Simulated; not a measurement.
# SmNi5, a composed functional: a self-consistent calculation at fixed positions

Program: an electronic-structure code (development build), plane waves with its own PAW datasets. The cell matches entry 1538971 of the Crystallography Open Database, at 0.976 times its volume per atom.

## Input

Lengths are in Å, energies in eV and positions fractional. Keys for the starting density, mixing and convergence are left out.

```yaml
crystal:
  lattice:
    - [4.88627528, 0.0, 0.0]
    - [-2.44313764, 4.23163739, 0.0]
    - [0.0, 0.0, 3.9479041]
  atoms:
    - { symbol: Sm, position: [0.0, 0.0, 0.0] }
    - { symbol: Ni, position: [0.3333, 0.6667, 0.0] }
    - { symbol: Ni, position: [0.6666, 0.3333, 0.0] }
    - { symbol: Ni, position: [0.5, 0.0, 0.5] }
    - { symbol: Ni, position: [0.5, 0.5, 0.5] }
    - { symbol: Ni, position: [0.0, 0.5, 0.5] }
kpoints:
  mp_grid: { grid: [4, 4, 5], shift: [0.0, 0.0, 0.0] }
magnetization:
  spin_polarized: false
scf:
  occupations: { method: fermi_dirac, width: 0.0134 }
  lower_state_search: standard
hamiltonian:
  pseudopotentials: { kind: paw }
  xc: { exchange: r2scan, correlation: pbesol }
basis:
  ecutwfc: 500
```

## Result

- Free energy: -37513.8205 eV per cell, -6252.3034 eV per atom (its zero depends on the PAW datasets)
- Energy extrapolated to zero smearing: -37513.8124 eV per cell
- Valence electrons: 106
- k-points at the start of the run: 42 (the crystal's symmetry wasn't imposed)
- Spin: not polarised

Electrons near each atom are the smooth valence density's integral over a sphere (radii in Å: Sm 1.40, Ni 1.38). The spheres may overlap, only waves up to 11 Å⁻¹ are summed, and the values aren't ionic charges.

| Atom | Electrons |
|---|---|
| Sm 1 | 13.81 |
| Ni 2 | 17.97 |
| Ni 3 | 17.97 |
| Ni 4 | 17.96 |
| Ni 5 | 17.96 |
| Ni 6 | 17.97 |

Long-wave Fourier components of the smooth valence density, as its integral over the cell times exp(-iG·r), in electrons:

| h k l | d, Å | Re | Im |
|---|---|---|---|
| 1 0 0 | 4.232 | -19.7 | 0.00 |
| 1 -1 0 | 4.232 | -19.7 | 0.00 |
| 0 1 0 | 4.232 | -19.7 | 0.00 |
| 0 0 1 | 3.948 | -4.28 | 0.00 |
| 1 0 1 | 2.887 | 8.34 | 0.00 |
| 1 0 -1 | 2.887 | 8.34 | 0.00 |
| 1 -1 1 | 2.887 | 8.34 | 0.00 |
| 1 -1 -1 | 2.887 | 8.34 | 0.00 |
| 0 1 1 | 2.887 | 8.35 | 0.00 |
| 0 1 -1 | 2.887 | 8.34 | 0.00 |
| 2 -1 0 | 2.443 | 18.9 | 0.02 |
| 1 1 0 | 2.443 | 18.9 | 0.01 |
| 1 -2 0 | 2.443 | 18.9 | 0.01 |
| 2 0 0 | 2.116 | 27.4 | -0.01 |

This state isn't known to be the ground state.
